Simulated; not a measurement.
# TbBi, r2SCAN +U: a self-consistent calculation at fixed positions

Program: an electronic-structure code (development build), plane waves with its own PAW datasets. The cell is strained, with displaced atoms. It was generated, and needn't be a real material.

## Input

Lengths are in Å, energies in eV and positions fractional. Keys for the starting density, mixing and convergence are left out.

```yaml
crystal:
  lattice:
    - [0.02068, 3.11813, 3.14596]
    - [3.161236, 0.02232, 3.144321]
    - [3.174439, 3.129694, 0.009117]
  atoms:
    - { symbol: Tb, position: [0.977504, 0.031621, 0.979141] }
    - { symbol: Bi, position: [0.53824, 0.509772, 0.559615] }
kpoints:
  mp_grid: { grid: [5, 5, 5], shift: [0.0, 0.5, 0.0] }
magnetization:
  spin_polarized: true
scf:
  occupations: { method: fermi_dirac }
hamiltonian:
  pseudopotentials: { kind: paw }
  xc: r2scan
  hubbard:
    projectors: all-electron-ortho-atomic
    sites: [{ species: Tb, l: f, u_eff: 4.74 }]
basis:
  ecutwfc: 500
```

## Result

- Free energy: -22369.2295 eV per cell, -11184.6148 eV per atom (its zero depends on the PAW datasets)
- Energy extrapolated to zero smearing: -22369.2286 eV per cell
- Valence electrons: 34
- k-points at the start of the run: 63
- Spin: collinear
- Total spin moment of the cell: about 6.0 μB

Electrons near each atom are the smooth valence density's integral over a sphere (radii in Å: Tb 1.40, Bi 1.40). The spheres may overlap, only waves up to 11 Å⁻¹ are summed, and the values aren't ionic charges. The spin moments are the program's own, from other spheres that don't overlap.

| Atom | Electrons | Spin moment, μB |
|---|---|---|
| Tb 1 | 16.73 | 6.03 |
| Bi 2 | 13.22 | -0.05 |

Eigenvalues of the Hubbard occupation matrices (spin up; spin down):

- Tb 1 4f: 1.00 1.00 1.00 1.00 1.00 1.00 1.00; 0.00 0.00 0.00 0.01 0.01 0.01 1.00

Long-wave Fourier components of the smooth valence density, as its integral over the cell times exp(-iG·r), in electrons:

| h k l | d, Å | Re | Im |
|---|---|---|---|
| 1 1 1 | 3.642 | 5.53 | 7.01 |
| 0 0 1 | 3.628 | 4.00 | 5.23 |
| 1 0 0 | 3.610 | 3.60 | 4.11 |
| 0 1 0 | 3.608 | 3.22 | -1.98 |
| 0 1 1 | 3.157 | 19.5 | -4.36 |
| 1 1 0 | 3.141 | 19.8 | -3.17 |
| 1 0 1 | 3.113 | 18.0 | -1.61 |
| 1 2 1 | 2.229 | 12.5 | -4.60 |
| 1 1 2 | 2.229 | 11.1 | -2.75 |
| 1 0 -1 | 2.224 | 13.8 | 0.78 |
| 2 1 1 | 2.215 | 11.6 | -2.25 |
| 0 1 -1 | 2.207 | 13.0 | -1.19 |
| 1 -1 0 | 2.205 | 13.1 | 1.94 |
| 1 2 2 | 1.908 | 5.47 | 3.55 |

This state isn't known to be the ground state. An open f shell has many self-consistent states, and a run often ends in a higher one.
